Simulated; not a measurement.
# Na4O8Co3Ge, r2SCAN +U: a self-consistent calculation at fixed positions

Program: an electronic-structure code (development build), plane waves with its own PAW datasets. The cell is a crystal's, with a point defect. It was generated, and needn't be a real material.

## Input

Lengths are in Å, energies in eV and positions fractional. Keys for the starting density, mixing and convergence are left out.

```yaml
crystal:
  lattice:
    - [5.398235, -0.033373, -0.052469]
    - [-0.045996, 7.137425, 0.182383]
    - [-0.055209, 0.142434, 5.410065]
  atoms:
    - { symbol: Na, position: [0.479963, 0.236935, 0.260144] }
    - { symbol: Na, position: [0.972256, 0.776747, 0.654281] }
    - { symbol: O, position: [0.904712, 0.221266, 0.37981] }
    - { symbol: O, position: [0.441211, 0.706923, 0.629012] }
    - { symbol: O, position: [0.434639, 0.544353, 0.144981] }
    - { symbol: O, position: [0.920246, 0.036625, 0.826252] }
    - { symbol: O, position: [0.360205, 0.915417, 0.221847] }
    - { symbol: O, position: [0.877514, 0.466621, 0.808235] }
    - { symbol: Na, position: [0.985106, 0.507857, 0.177679] }
    - { symbol: Na, position: [0.49024, 0.019051, 0.833399] }
    - { symbol: Co, position: [0.983753, 0.015034, 0.222825], spin: 3.0 }
    - { symbol: Co, position: [0.479789, 0.501943, 0.79595], spin: 3.0 }
    - { symbol: O, position: [0.764271, 0.775445, 0.257173] }
    - { symbol: O, position: [0.309064, 0.280023, 0.695272] }
    - { symbol: Co, position: [0.984532, 0.215603, 0.673476], spin: 3.0 }
    - { symbol: Ge, position: [0.47503, 0.737187, 0.280577] }
kpoints:
  mp_grid: { grid: [4, 3, 4], shift: [0.0, 0.0, 0.0] }
magnetization:
  spin_polarized: true
scf:
  occupations: { method: tetrahedron }
hamiltonian:
  pseudopotentials: { kind: paw }
  xc: r2scan
  hubbard:
    projectors: all-electron-ortho-atomic
    sites: [{ species: Co, l: d, u_eff: 4.13 }]
basis:
  ecutwfc: 500
```

## Result

- Free energy: -30193.2636 eV per cell, -1887.0790 eV per atom (its zero depends on the PAW datasets)
- Valence electrons: 149
- k-points at the start of the run: 26
- Spin: collinear
- Total spin moment of the cell: about 3.0 μB

Electrons near each atom are the smooth valence density's integral over a sphere (radii in Å: Na 1.40, O 0.95, Co 1.39, Ge 1.40). The spheres may overlap, only waves up to 11 Å⁻¹ are summed, and the values aren't ionic charges. The spin moments are the program's own, from other spheres that don't overlap.

| Atom | Electrons | Spin moment, μB |
|---|---|---|
| Na 1 | 8.35 | 0.00 |
| Na 2 | 8.43 | 0.00 |
| O 3 | 5.92 | -0.12 |
| O 4 | 5.83 | 0.21 |
| O 5 | 5.95 | 0.06 |
| O 6 | 5.99 | -0.21 |
| O 7 | 6.15 | 0.03 |
| O 8 | 5.60 | 0.09 |
| Na 9 | 8.51 | 0.00 |
| Na 10 | 8.45 | 0.00 |
| Co 11 | 16.56 | 2.36 |
| Co 12 | 17.12 | 2.70 |
| O 13 | 5.96 | 0.04 |
| O 14 | 5.73 | 0.12 |
| Co 15 | 19.11 | -2.47 |
| Ge 16 | 17.42 | 0.00 |

Long-wave Fourier components of the smooth valence density, as its integral over the cell times exp(-iG·r), in electrons:

| h k l | d, Å | Re | Im |
|---|---|---|---|
| 0 1 0 | 7.130 | 2.94 | -2.81 |
| 0 0 1 | 5.404 | -1.00 | -0.25 |
| 1 0 0 | 5.397 | 1.43 | 1.61 |
| 0 1 1 | 4.418 | 13.8 | -12.3 |
| 1 -1 0 | 4.328 | 23.3 | 24.8 |
| 1 1 0 | 4.279 | 22.3 | -19.2 |
| 0 1 -1 | 4.203 | -22.4 | 16.9 |
| 1 0 -1 | 3.856 | -10.3 | -2.24 |
| 1 0 1 | 3.782 | -7.75 | 2.03 |
| 0 2 0 | 3.565 | 1.91 | -10.5 |
| 1 -1 -1 | 3.458 | 0.04 | -13.3 |
| 1 1 1 | 3.380 | -3.71 | 8.11 |
| 1 1 -1 | 3.329 | 0.28 | 5.05 |
| 1 -1 1 | 3.303 | -2.01 | -2.68 |

This state isn't known to be the ground state.
